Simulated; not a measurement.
# Al2H8Na2, PBE: a self-consistent calculation at fixed positions

Program: an electronic-structure code (development build), plane waves with its own PAW datasets. The cell is strained, with displaced atoms. It was generated, and needn't be a real material.

## Input

Lengths are in Å, energies in eV and positions fractional. Keys for the starting density, mixing and convergence are left out.

```yaml
crystal:
  lattice:
    - [0.012679, 5.094868, 0.041117]
    - [5.027995, 0.012679, 0.030183]
    - [2.486234, 2.507318, -5.654133]
  atoms:
    - { symbol: Al, position: [0.482712, 0.522853, 0.011226] }
    - { symbol: Al, position: [0.229721, 0.761159, 0.492631] }
    - { symbol: H, position: [0.29923, 0.875741, 0.647058] }
    - { symbol: H, position: [0.618487, 0.288974, 0.155793] }
    - { symbol: H, position: [0.029816, 0.442573, 0.644052] }
    - { symbol: H, position: [0.188712, 0.554687, 0.139996] }
    - { symbol: H, position: [0.421492, 0.340531, 0.875133] }
    - { symbol: H, position: [0.098907, 0.932953, 0.351425] }
    - { symbol: H, position: [0.723192, 0.816915, 0.858332] }
    - { symbol: H, position: [0.558367, 0.668171, 0.36387] }
    - { symbol: Na, position: [0.985947, 0.999667, 0.012265] }
    - { symbol: Na, position: [0.735035, 0.235609, 0.509432] }
kpoints:
  mp_grid: { grid: [4, 4, 3], shift: [0.0, 0.0, 0.0] }
magnetization:
  spin_polarized: false
scf:
  occupations: { method: fermi_dirac }
  lower_state_search: "off"
hamiltonian:
  pseudopotentials: { kind: paw }
  xc: pbe
basis:
  ecutwfc: 420
```

## Result

- Free energy: -4175.3634 eV per cell, -347.9470 eV per atom (its zero depends on the PAW datasets)
- Energy extrapolated to zero smearing: -4175.3634 eV per cell
- Valence electrons: 32
- k-points at the start of the run: 26
- Spin: not polarised

Electrons near each atom are the smooth valence density's integral over a sphere (radii in Å: Al 1.40, H 0.66, Na 1.40). The spheres may overlap, only waves up to 11 Å⁻¹ are summed, and the values aren't ionic charges.

| Atom | Electrons |
|---|---|
| Al 1 | 2.69 |
| Al 2 | 2.77 |
| H 3 | 0.75 |
| H 4 | 0.72 |
| H 5 | 0.70 |
| H 6 | 0.76 |
| H 7 | 0.71 |
| H 8 | 0.79 |
| H 9 | 0.69 |
| H 10 | 0.67 |
| Na 11 | 8.18 |
| Na 12 | 8.17 |

Long-wave Fourier components of the smooth valence density, as the integral over the cell of the density times exp(-iG·r), in electrons:

| h k l | d, Å | Re | Im |
|---|---|---|---|
| 0 0 1 | 5.689 | 0.05 | -0.42 |
| 1 0 0 | 4.678 | 4.77 | 5.59 |
| 1 0 1 | 4.622 | 5.19 | -5.17 |
| 0 1 0 | 4.619 | 5.84 | -4.95 |
| 0 1 1 | 4.579 | 5.11 | 4.85 |
| 1 1 1 | 3.587 | -0.11 | -0.45 |
| 1 -1 0 | 3.570 | 0.05 | 0.38 |
| 1 0 -1 | 3.066 | 5.99 | -4.47 |
| 1 1 0 | 3.062 | 14.7 | 2.34 |
| 0 1 -1 | 3.045 | 4.28 | 5.29 |
| 1 -1 -1 | 3.028 | 15.2 | 1.95 |
| 1 -1 1 | 3.020 | 14.4 | -0.24 |
| 1 0 2 | 3.019 | 5.08 | 4.67 |
| 0 1 2 | 3.010 | 4.73 | -5.92 |

This state isn't known to be the ground state.
